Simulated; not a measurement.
# Cd2Ti2O6, r2SCAN: a self-consistent calculation at fixed positions

Program: an electronic-structure code (development build), plane waves with its own PAW datasets. The cell matches entry 1010902 of the Crystallography Open Database, at 1.044 times its volume per atom. It carries a charge of +1 e.

## Input

Lengths are in Å, energies in eV and positions fractional. Keys for the starting density, mixing and convergence are left out.

```yaml
crystal:
  lattice:
    - [3.80409396, 0.0, 0.0]
    - [0.0, 7.60818791, 0.0]
    - [0.0, 0.0, 3.80409396]
  atoms:
    - { symbol: Cd, position: [0.0, 0.0, 0.0] }
    - { symbol: Cd, position: [0.0, 0.5, 0.0] }
    - { symbol: Ti, position: [0.5, 0.25, 0.5], spin: 0.0 }
    - { symbol: Ti, position: [0.5, 0.75, 0.5], spin: -2.04 }
    - { symbol: O, position: [0.0, 0.0, 0.5] }
    - { symbol: O, position: [0.0, 0.5, 0.5] }
    - { symbol: O, position: [0.5, 0.0, 0.0] }
    - { symbol: O, position: [0.5, 0.5, 0.0] }
    - { symbol: O, position: [0.0, 0.25, 0.0] }
    - { symbol: O, position: [0.0, 0.75, 0.0] }
kpoints:
  mp_grid: { grid: [5, 3, 5], shift: [0.5, 0.0, 0.5] }
magnetization:
  spin_polarized: true
scf:
  occupations: { method: fermi_dirac }
hamiltonian:
  pseudopotentials: { kind: paw }
  xc: r2scan
total_charge: 1
basis:
  ecutwfc: 500
```

## Result

- Free energy: -24956.9916 eV per cell, -2495.6992 eV per atom (its zero depends on the PAW datasets)
- Energy extrapolated to zero smearing: -24956.8929 eV per cell
- Valence electrons: 99
- k-points at the start of the run: 12
- Spin: collinear
- Total spin moment of the cell: about -2.3 μB

Electrons near each atom are the smooth valence density's integral over a sphere (radii in Å: Cd 1.40, Ti 1.40, O 0.95). The spheres may overlap, only waves up to 11 Å⁻¹ are summed, and the values aren't ionic charges. The spin moments are the program's own, from other spheres that don't overlap.

| Atom | Electrons | Spin moment, μB |
|---|---|---|
| Cd 1 | 20.47 | 0.00 |
| Cd 2 | 20.47 | 0.00 |
| Ti 3 | 10.03 | -1.16 |
| Ti 4 | 10.03 | -1.16 |
| O 5 | 5.73 | 0.04 |
| O 6 | 5.73 | 0.04 |
| O 7 | 5.73 | 0.04 |
| O 8 | 5.73 | 0.04 |
| O 9 | 5.74 | 0.05 |
| O 10 | 5.74 | 0.05 |

Long-wave Fourier components of the smooth valence density, as the integral over the cell of the density times exp(-iG·r), in electrons:

| h k l | d, Å | Re | Im |
|---|---|---|---|
| 0 0 1 | 3.804 | 23.9 | 0.00 |
| 1 0 0 | 3.804 | 23.9 | 0.00 |
| 0 2 0 | 3.804 | 23.9 | 0.00 |
| 1 0 1 | 2.690 | 29.4 | 0.00 |
| 1 0 -1 | 2.690 | 29.4 | 0.00 |
| 0 2 1 | 2.690 | 29.3 | 0.00 |
| 0 2 -1 | 2.690 | 29.3 | 0.00 |
| 1 2 0 | 2.690 | 29.3 | 0.00 |
| 1 -2 0 | 2.690 | 29.3 | 0.00 |
| 1 2 1 | 2.196 | -10.6 | 0.00 |
| 1 2 -1 | 2.196 | -10.6 | 0.00 |
| 1 -2 1 | 2.196 | -10.6 | 0.00 |
| 1 -2 -1 | 2.196 | -10.6 | 0.00 |
| 0 0 2 | 1.902 | 43.4 | 0.00 |

This state isn't known to be the ground state.
